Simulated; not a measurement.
# Cu2Al2O4, PBE with spin-orbit coupling: a self-consistent calculation at fixed positions

Program: an electronic-structure code (development build), plane waves with its own PAW datasets. The cell matches entry 1531583 of the Crystallography Open Database, at 1.032 times its volume per atom.

## Input

Lengths are in Å, energies in eV and positions fractional. Keys for the starting density, mixing and convergence are left out.

```yaml
crystal:
  lattice:
    - [2.84923847, 0.0, 0.0]
    - [-1.42461924, 2.46751733, 0.0]
    - [0.0, 0.0, 11.39361848]
  atoms:
    - { symbol: Cu, position: [0.3333, 0.6667, 0.25], spin: 1, spin_axis: [0.0, 0.0, 1.0] }
    - { symbol: Cu, position: [0.6666, 0.3333, 0.75], spin: 1, spin_axis: [0.0, 0.0, 1.0] }
    - { symbol: Al, position: [0.0, 0.0, 0.0] }
    - { symbol: Al, position: [0.0, 0.0, 0.5] }
    - { symbol: O, position: [0.3333, 0.6667, 0.0843] }
    - { symbol: O, position: [0.6666, 0.3333, 0.5843] }
    - { symbol: O, position: [0.3333, 0.6667, 0.4157] }
    - { symbol: O, position: [0.6667, 0.3334, 0.9157] }
kpoints:
  mp_grid: { grid: [7, 7, 2], shift: [0.0, 0.0, 0.0] }
magnetization:
  noncollinear: true
  spin_orbit: true
scf:
  occupations: { method: fermi_dirac }
hamiltonian:
  pseudopotentials: { kind: paw_fr }
  xc: pbe
basis:
  ecutwfc: 420
```

## Result

- Free energy: -16602.2787 eV per cell, -2075.2848 eV per atom (its zero depends on the PAW datasets)
- Energy extrapolated to zero smearing: -16602.2787 eV per cell
- Valence electrons: 68
- k-points at the start of the run: 98
- Spin: spinor wavefunctions, with every site's spin moment under 0.01 μB

Electrons near each atom are the smooth valence density's integral over a sphere (radii in Å: Cu 1.40, Al 1.40, O 0.95). The spheres may overlap, only waves up to 11 Å⁻¹ are summed, and the values aren't ionic charges.

| Atom | Electrons |
|---|---|
| Cu 1 | 18.79 |
| Cu 2 | 18.79 |
| Al 3 | 3.94 |
| Al 4 | 3.95 |
| O 5 | 5.86 |
| O 6 | 5.86 |
| O 7 | 5.86 |
| O 8 | 5.86 |

Long-wave Fourier components of the smooth valence density, as its integral over the cell times exp(-iG·r), in electrons:

| h k l | d, Å | Re | Im |
|---|---|---|---|
| 0 0 2 | 5.697 | -20.3 | 0.00 |
| 0 0 4 | 2.848 | 20.2 | 0.00 |
| 0 1 0 | 2.467 | -20.6 | 0.00 |
| 1 -1 0 | 2.467 | -20.6 | -0.01 |
| 1 0 0 | 2.467 | -20.6 | -0.01 |
| 0 1 1 | 2.412 | 29.0 | 0.00 |
| 0 1 -1 | 2.412 | -29.1 | 0.00 |
| 1 -1 1 | 2.412 | 29.0 | 0.01 |
| 1 -1 -1 | 2.412 | -29.0 | -0.01 |
| 1 0 1 | 2.412 | -29.0 | -0.01 |
| 1 0 -1 | 2.412 | 29.0 | 0.01 |
| 0 1 2 | 2.264 | 8.98 | 0.00 |
| 0 1 -2 | 2.264 | 8.98 | 0.00 |
| 1 -1 2 | 2.264 | 8.99 | 0.00 |

This state isn't known to be the ground state.
